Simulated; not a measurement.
# P2Ni2Er, a composed functional: a self-consistent calculation at fixed positions

Program: an electronic-structure code (development build), plane waves with its own PAW datasets. The cell is a known structure type with other elements put in, at an estimated volume. It was generated, and needn't be a real material.

## Input

Lengths are in Å, energies in eV and positions fractional. Keys for the starting density, mixing and convergence are left out.

```yaml
crystal:
  lattice:
    - [1.933683, 3.349237, 0.0]
    - [-1.933683, 3.349237, 0.0]
    - [0.0, 0.0, 6.211021]
  atoms:
    - { symbol: P, position: [0.3333, 0.3334, 0.2645] }
    - { symbol: P, position: [0.6667, 0.6666, 0.7355] }
    - { symbol: Ni, position: [0.3333, 0.3334, 0.637] }
    - { symbol: Ni, position: [0.6667, 0.6666, 0.363] }
    - { symbol: Er, position: [0.0, 0.0, 0.0] }
kpoints:
  mp_grid: { grid: [5, 5, 3], shift: [0.0, 0.0, 0.5] }
magnetization:
  spin_polarized: false
scf:
  occupations: { method: fermi_dirac }
  lower_state_search: "off"
hamiltonian:
  pseudopotentials: { kind: paw }
  xc: { exchange: { slater: 0.24, b88: 0.76 }, correlation: pbesol }
basis:
  ecutwfc: 420
```

## Result

- Free energy: -25210.7938 eV per cell, -5042.1588 eV per atom (its zero depends on the PAW datasets)
- Energy extrapolated to zero smearing: -25210.5166 eV per cell
- Valence electrons: 68
- k-points at the start of the run: 24
- Spin: not polarised

Electrons near each atom are the smooth valence density's integral over a sphere (radii in Å: P 1.39, Ni 1.38, Er 1.40). The spheres may overlap, only waves up to 11 Å⁻¹ are summed, and the values aren't ionic charges.

| Atom | Electrons |
|---|---|
| P 1 | 4.82 |
| P 2 | 4.82 |
| Ni 3 | 17.83 |
| Ni 4 | 17.83 |
| Er 5 | 20.17 |

Long-wave Fourier components of the smooth valence density, as the integral over the cell of the density times exp(-iG·r), in electrons:

| h k l | d, Å | Re | Im |
|---|---|---|---|
| 0 0 1 | 6.211 | -2.95 | 0.00 |
| 0 1 0 | 3.349 | -0.94 | 0.00 |
| 1 0 0 | 3.349 | -0.92 | 0.00 |
| 1 1 0 | 3.349 | -0.92 | 0.00 |
| 0 0 2 | 3.106 | 6.96 | 0.00 |
| 0 1 1 | 2.948 | 38.0 | 0.00 |
| 0 1 -1 | 2.948 | 8.49 | 0.00 |
| 1 0 1 | 2.948 | 38.0 | 0.00 |
| 1 0 -1 | 2.948 | 8.47 | 0.00 |
| 1 1 1 | 2.948 | 8.47 | 0.00 |
| 1 1 -1 | 2.948 | 38.0 | 0.00 |
| 0 1 2 | 2.277 | -5.35 | 0.00 |
| 0 1 -2 | 2.277 | 33.8 | 0.00 |
| 1 0 2 | 2.277 | -5.36 | 0.00 |

This state isn't known to be the ground state. Spin polarisation was switched off, and a magnetic state may lie much lower.
